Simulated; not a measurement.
# Bi2Ta2Te, PBE: a self-consistent calculation at fixed positions

Program: an electronic-structure code (development build), plane waves with its own PAW datasets. The cell is a known structure type with other elements put in, then strained and with its atoms displaced. It was generated, and needn't be a real material.

## Input

Lengths are in Å, energies in eV and positions fractional. Keys for the starting density, mixing and convergence are left out.

```yaml
crystal:
  lattice:
    - [3.892625, -0.077924, -0.010216]
    - [-2.013797, 3.571998, 0.093536]
    - [-1.992528, 1.45372, 9.33572]
  atoms:
    - { symbol: Bi, position: [0.481946, 0.683063, 0.162876] }
    - { symbol: Bi, position: [0.692356, 0.492479, 0.856539] }
    - { symbol: Ta, position: [0.161319, 0.704462, 0.632333] }
    - { symbol: Ta, position: [0.811008, 0.202015, 0.374557] }
    - { symbol: Te, position: [0.969457, 0.01014, 0.992959] }
kpoints:
  mp_grid: { grid: [5, 5, 2], shift: [0.5, 0.5, 0.5] }
magnetization:
  spin_polarized: false
scf:
  occupations: { method: fermi_dirac }
  lower_state_search: "off"
hamiltonian:
  pseudopotentials: { kind: paw }
  xc: pbe
basis:
  ecutwfc: 420
```

## Result

- Free energy: -51626.4829 eV per cell, -10325.2966 eV per atom (its zero depends on the PAW datasets)
- Energy extrapolated to zero smearing: -51626.3981 eV per cell
- Valence electrons: 72
- k-points at the start of the run: 25
- Spin: not polarised

Electrons near each atom are the smooth valence density's integral over a sphere (radii in Å: Bi 1.40, Ta 1.40, Te 1.40). The spheres may overlap, only waves up to 11 Å⁻¹ are summed, and the values aren't ionic charges.

| Atom | Electrons |
|---|---|
| Bi 1 | 13.27 |
| Bi 2 | 13.36 |
| Ta 3 | 10.77 |
| Ta 4 | 10.73 |
| Te 5 | 14.75 |

Long-wave Fourier components of the smooth valence density, as its integral over the cell times exp(-iG·r), in electrons:

| h k l | d, Å | Re | Im |
|---|---|---|---|
| 0 0 1 | 9.292 | 14.2 | 0.04 |
| 0 0 2 | 4.646 | 3.83 | 2.05 |
| 0 1 0 | 3.478 | -2.22 | 7.30 |
| 0 1 1 | 3.462 | -0.26 | -3.12 |
| 1 -1 -1 | 3.450 | 3.41 | 0.72 |
| 1 -1 0 | 3.340 | 2.64 | 5.22 |
| 1 0 0 | 3.336 | 4.74 | 9.74 |
| 1 0 -1 | 3.244 | -2.72 | -0.48 |
| 1 -1 -2 | 3.137 | -0.10 | -1.55 |
| 0 0 3 | 3.097 | 3.89 | 3.50 |
| 0 1 -1 | 3.085 | 5.21 | 9.11 |
| 0 1 2 | 3.051 | 32.4 | -4.75 |
| 1 0 1 | 3.046 | 0.98 | 11.3 |
| 1 -1 1 | 2.906 | 34.6 | -0.79 |

This state isn't known to be the ground state.
